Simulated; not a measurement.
# IrBa2ZnO6, PBE0: a self-consistent calculation at fixed positions

Program: an electronic-structure code (development build), plane waves with its own PAW datasets. The cell is a known structure type with other elements put in, then strained and with its atoms displaced. It was generated, and needn't be a real material.

## Input

Lengths are in Å, energies in eV and positions fractional. Keys for the starting density, mixing and convergence are left out.

```yaml
crystal:
  lattice:
    - [0.05615, 3.991918, 4.111923]
    - [4.009308, -0.063093, 4.231167]
    - [4.029872, 4.131726, -0.083658]
  atoms:
    - { symbol: Ir, position: [0.989279, 0.997815, 0.026367] }
    - { symbol: Ba, position: [0.230612, 0.260935, 0.231301] }
    - { symbol: Ba, position: [0.743233, 0.768579, 0.751658] }
    - { symbol: Zn, position: [0.529441, 0.470254, 0.505409] }
    - { symbol: O, position: [0.756457, 0.207303, 0.22493] }
    - { symbol: O, position: [0.243927, 0.743264, 0.232435] }
    - { symbol: O, position: [0.217748, 0.798237, 0.765779] }
    - { symbol: O, position: [0.776358, 0.211402, 0.783367] }
    - { symbol: O, position: [0.212526, 0.219876, 0.758602] }
    - { symbol: O, position: [0.780612, 0.766272, 0.227589] }
kpoints:
  mp_grid: { grid: [2, 2, 2], shift: [0, 0, 0] }
magnetization:
  spin_polarized: false
scf:
  occupations: { method: fermi_dirac }
hamiltonian:
  pseudopotentials: { kind: paw }
  xc: pbe0
basis:
  ecutwfc: 420
```

## Result

The hybrid ran on the mesh above. Its free energy and density were then corrected to a 4×4×4 mesh, by adding the change that a PBE run showed between the two meshes.

- Free energy: -30562.2826 eV per cell, -3056.2283 eV per atom (its zero depends on the PAW datasets)
- Valence electrons: 85
- k-points at the start of the run: 8
- Spin: not polarised

Electrons near each atom are the smooth valence density's integral over a sphere (radii in Å: Ir 1.40, Ba 1.40, Zn 1.40, O 0.95). The spheres may overlap, only waves up to 11 Å⁻¹ are summed, and the values aren't ionic charges.

| Atom | Electrons |
|---|---|
| Ir 1 | 18.14 |
| Ba 2 | 7.38 |
| Ba 3 | 7.38 |
| Zn 4 | 10.91 |
| O 5 | 6.01 |
| O 6 | 5.73 |
| O 7 | 5.76 |
| O 8 | 5.78 |
| O 9 | 5.73 |
| O 10 | 5.78 |

Long-wave Fourier components of the smooth valence density, as its integral over the cell times exp(-iG·r), in electrons:

| h k l | d, Å | Re | Im |
|---|---|---|---|
| 0 0 1 | 4.821 | 7.96 | -1.63 |
| 0 1 0 | 4.787 | 9.31 | -1.44 |
| 1 1 1 | 4.698 | 9.10 | -0.08 |
| 1 0 0 | 4.610 | 8.30 | 2.68 |
| 1 1 0 | 4.209 | 21.8 | 1.96 |
| 1 0 1 | 4.089 | 21.4 | -1.75 |
| 0 1 1 | 3.991 | 22.2 | 1.80 |
| 0 1 -1 | 3.008 | 15.9 | 0.46 |
| 1 2 1 | 2.910 | 17.0 | 0.01 |
| 1 1 2 | 2.884 | 15.5 | -1.75 |
| 1 0 -1 | 2.883 | 15.3 | 0.72 |
| 2 1 1 | 2.864 | 15.4 | -0.41 |
| 1 -1 0 | 2.829 | 15.0 | -0.63 |
| 1 2 0 | 2.556 | 0.47 | -0.74 |

This state isn't known to be the ground state.
